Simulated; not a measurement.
# Fe2C2O6, BLYP: a self-consistent calculation at fixed positions

Program: an electronic-structure code (development build), plane waves with its own PAW datasets. The cell matches entry 9015685 of the Crystallography Open Database, at 1.043 times its volume per atom.

## Input

Lengths are in Å, energies in eV and positions fractional. Keys for the starting density, mixing and convergence are left out.

```yaml
crystal:
  lattice:
    - [2.20196144, 1.27130698, 4.22410532]
    - [-2.20196144, 1.27130698, 4.22410532]
    - [0.0, -2.54260381, 4.22410532]
  atoms:
    - { symbol: Fe, position: [0.0, 0.0, 0.0] }
    - { symbol: Fe, position: [0.5, 0.5, 0.5] }
    - { symbol: C, position: [0.25, 0.25, 0.25] }
    - { symbol: C, position: [0.75, 0.75, 0.75] }
    - { symbol: O, position: [0.5401, 0.9599, 0.25] }
    - { symbol: O, position: [0.25, 0.5401, 0.9599] }
    - { symbol: O, position: [0.9599, 0.25, 0.5401] }
    - { symbol: O, position: [0.4599, 0.0401, 0.75] }
    - { symbol: O, position: [0.75, 0.4599, 0.0401] }
    - { symbol: O, position: [0.0401, 0.75, 0.4599] }
kpoints:
  mp_grid: { grid: [5, 5, 5], shift: [0.5, 0.5, 0.5] }
magnetization:
  spin_polarized: true
scf:
  occupations: { method: fermi_dirac, width: 0.0134 }
hamiltonian:
  pseudopotentials: { kind: paw }
  xc: blyp
basis:
  ecutwfc: 420
```

## Result

- Free energy: -12890.0123 eV per cell, -1289.0012 eV per atom (its zero depends on the PAW datasets)
- Energy extrapolated to zero smearing: -12890.0123 eV per cell
- Valence electrons: 76
- k-points at the start of the run: 19
- Spin: collinear, with every site's spin moment under 0.01 μB

Electrons near each atom are the smooth valence density's integral over a sphere (radii in Å: Fe 1.40, C 1.06, O 0.95). The spheres may overlap, only waves up to 11 Å⁻¹ are summed, and the values aren't ionic charges.

| Atom | Electrons |
|---|---|
| Fe 1 | 17.29 |
| Fe 2 | 17.29 |
| C 3 | 6.11 |
| C 4 | 6.11 |
| O 5 | 6.11 |
| O 6 | 6.11 |
| O 7 | 6.11 |
| O 8 | 6.11 |
| O 9 | 6.11 |
| O 10 | 6.11 |

Long-wave Fourier components of the smooth valence density, as its integral over the cell times exp(-iG·r), in electrons:

| h k l | d, Å | Re | Im |
|---|---|---|---|
| 1 1 0 | 3.268 | 14.8 | 0.00 |
| 0 1 1 | 3.268 | 14.8 | 0.00 |
| 1 0 1 | 3.268 | 14.8 | 0.00 |
| 1 2 1 | 2.437 | 27.0 | 0.00 |
| 2 1 1 | 2.437 | 27.0 | 0.00 |
| 1 1 2 | 2.437 | 27.0 | 0.00 |
| 0 1 -1 | 2.202 | 11.7 | 0.00 |
| 1 0 -1 | 2.202 | 11.7 | 0.00 |
| 1 -1 0 | 2.202 | 11.7 | 0.00 |
| 2 2 2 | 2.112 | -4.27 | 0.00 |
| 1 2 0 | 1.953 | -14.3 | 0.00 |
| 2 1 0 | 1.953 | 14.3 | 0.00 |
| 0 2 1 | 1.953 | 14.3 | 0.00 |
| 1 0 2 | 1.953 | 14.3 | 0.00 |

This state isn't known to be the ground state.
